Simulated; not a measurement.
# Ba2Br2F2, revPBE: a self-consistent calculation at fixed positions

Program: an electronic-structure code (development build), plane waves with its own PAW datasets. The cell is disordered. It was generated, and needn't be a real material.

## Input

Lengths are in Å, energies in eV and positions fractional. Keys for the starting density, mixing and convergence are left out.

```yaml
crystal:
  lattice:
    - [5.857968, 0.524603, 0.575597]
    - [-0.272998, 5.549587, -0.164081]
    - [0.000476, -0.566095, 5.119745]
  atoms:
    - { symbol: Ba, position: [0.665854, 0.543152, 0.953336] }
    - { symbol: Ba, position: [0.111497, 0.794882, 0.458026] }
    - { symbol: Br, position: [0.356023, 0.057046, 0.972857] }
    - { symbol: Br, position: [0.59959, 0.065745, 0.506834] }
    - { symbol: F, position: [0.944857, 0.296896, 0.284998] }
    - { symbol: F, position: [0.373303, 0.336116, 0.340019] }
kpoints:
  mp_grid: { grid: [3, 4, 4], shift: [0.5, 0.0, 0.0] }
magnetization:
  spin_polarized: false
scf:
  occupations: { method: fermi_dirac, width: 0.0128 }
  lower_state_search: "off"
hamiltonian:
  pseudopotentials: { kind: paw }
  xc: revpbe
basis:
  ecutwfc: 420
```

## Result

- Free energy: -19112.7435 eV per cell, -3185.4572 eV per atom (its zero depends on the PAW datasets)
- Energy extrapolated to zero smearing: -19112.7435 eV per cell
- Valence electrons: 48
- k-points at the start of the run: 26
- Spin: not polarised

Electrons near each atom are the smooth valence density's integral over a sphere (radii in Å: Ba 1.40, Br 1.40, F 0.96). The spheres may overlap, only waves up to 11 Å⁻¹ are summed, and the values aren't ionic charges.

| Atom | Electrons |
|---|---|
| Ba 1 | 7.30 |
| Ba 2 | 7.34 |
| Br 3 | 6.19 |
| Br 4 | 6.18 |
| F 5 | 6.64 |
| F 6 | 6.69 |

Long-wave Fourier components of the smooth valence density, as its integral over the cell times exp(-iG·r), in electrons:

| h k l | d, Å | Re | Im |
|---|---|---|---|
| 1 0 0 | 5.880 | -4.64 | -2.10 |
| 0 1 0 | 5.498 | 0.37 | -7.89 |
| 0 0 1 | 5.079 | -5.26 | -10.8 |
| 1 1 0 | 4.120 | -1.49 | -1.06 |
| 1 0 1 | 4.034 | -7.85 | -1.14 |
| 0 1 -1 | 4.029 | 5.25 | -2.84 |
| 1 -1 0 | 3.920 | -1.62 | -7.46 |
| 1 0 -1 | 3.678 | -0.81 | 7.53 |
| 0 1 1 | 3.490 | -11.9 | 4.80 |
| 1 -1 1 | 3.383 | 8.47 | -3.89 |
| 1 1 -1 | 3.267 | -3.50 | -12.1 |
| 1 1 1 | 3.136 | -1.53 | -11.8 |
| 2 0 0 | 2.940 | 3.02 | 2.82 |
| 1 -1 -1 | 2.882 | -0.50 | -2.24 |

This state isn't known to be the ground state.
